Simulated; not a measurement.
# Nb2P2S2, r2SCAN +U with spin-orbit coupling: a self-consistent calculation at fixed positions

Program: an electronic-structure code (development build), plane waves with its own PAW datasets. The cell matches entry 4343765 of the Crystallography Open Database, at 1.029 times its volume per atom.

## Input

Lengths are in Å, energies in eV and positions fractional. Keys for the starting density, mixing and convergence are left out.

```yaml
crystal:
  lattice:
    - [0.0, 0.0, 4.77044]
    - [3.471063, 0.0, 0.0]
    - [1.735532, 5.997125, -2.38522]
  atoms:
    - { symbol: Nb, position: [0.6232, 0.8768, 0.2464], spin: 1, spin_axis: [0.25968, 0.89733, -0.35689] }
    - { symbol: Nb, position: [0.3768, 0.1232, 0.7536], spin: -1, spin_axis: [0.25968, 0.89733, -0.35689] }
    - { symbol: P, position: [0.235, 0.5, 0.0] }
    - { symbol: P, position: [0.765, 0.5, 0.0] }
    - { symbol: S, position: [0.212, 0.788, 0.424] }
    - { symbol: S, position: [0.788, 0.212, 0.576] }
kpoints:
  mp_grid: { grid: [4, 5, 3], shift: [0.5, 0.0, 0.5] }
magnetization:
  noncollinear: true
  spin_orbit: true
scf:
  occupations: { method: fermi_dirac }
hamiltonian:
  pseudopotentials: { kind: paw_fr }
  xc: r2scan
  hubbard:
    projectors: all-electron-ortho-atomic
    sites: [{ species: Nb, l: d, u: 4.16, j: 0.42 }]
basis:
  ecutwfc: 500
```

## Result

- Free energy: -12442.5300 eV per cell, -2073.7550 eV per atom (its zero depends on the PAW datasets)
- Energy extrapolated to zero smearing: -12442.5214 eV per cell
- Valence electrons: 48
- k-points at the start of the run: 60
- Spin: spinor wavefunctions
- Total spin moment of the cell: about (0.0, 0.0, 0.0) μB

Electrons near each atom are the smooth valence density's integral over a sphere (radii in Å: Nb 1.40, P 1.39, S 1.32). The spheres may overlap, only waves up to 11 Å⁻¹ are summed, and the values aren't ionic charges. The spin moments are the program's own, under a smooth weight round each atom that overlaps its neighbours', so an atom can show some of a neighbour's spin and they needn't add up to the total.

| Atom | Electrons | Spin moment (x, y, z), μB |
|---|---|---|
| Nb 1 | 11.31 | 0.15, 0.52, -0.21 |
| Nb 2 | 11.31 | -0.15, -0.52, 0.21 |
| P 3 | 4.90 | 0.00, 0.00, 0.00 |
| P 4 | 4.90 | 0.00, 0.00, 0.00 |
| S 5 | 5.49 | -0.01, -0.03, 0.01 |
| S 6 | 5.49 | 0.01, 0.03, -0.01 |

Eigenvalues of the Hubbard occupation matrices (spin and orbital together):

- Nb 1 4d: 0.27 0.29 0.30 0.32 0.33 0.35 0.36 0.36 0.50 0.88
- Nb 2 4d: 0.27 0.29 0.30 0.32 0.33 0.35 0.36 0.36 0.50 0.88

Long-wave Fourier components of the smooth valence density, as its integral over the cell times exp(-iG·r), in electrons:

| h k l | d, Å | Re | Im |
|---|---|---|---|
| 0 0 1 | 5.997 | -0.48 | 0.00 |
| 1 0 0 | 4.433 | -10.8 | 0.00 |
| 1 0 -1 | 4.433 | -10.8 | 0.00 |
| 0 1 1 | 3.334 | 7.80 | 0.00 |
| 0 1 0 | 3.334 | 7.80 | 0.00 |
| 1 0 1 | 3.064 | 5.92 | 0.00 |
| 1 0 -2 | 3.064 | 5.92 | 0.00 |
| 0 0 2 | 2.999 | -6.74 | 0.00 |
| 1 1 0 | 2.807 | -8.04 | 0.00 |
| 1 -1 -1 | 2.807 | -8.04 | 0.00 |
| 0 1 2 | 2.621 | -12.7 | 0.00 |
| 0 1 -1 | 2.621 | -12.7 | 0.00 |
| 1 1 1 | 2.542 | -3.79 | 0.00 |
| 1 -1 -2 | 2.542 | -3.79 | 0.00 |

This state isn't known to be the ground state.
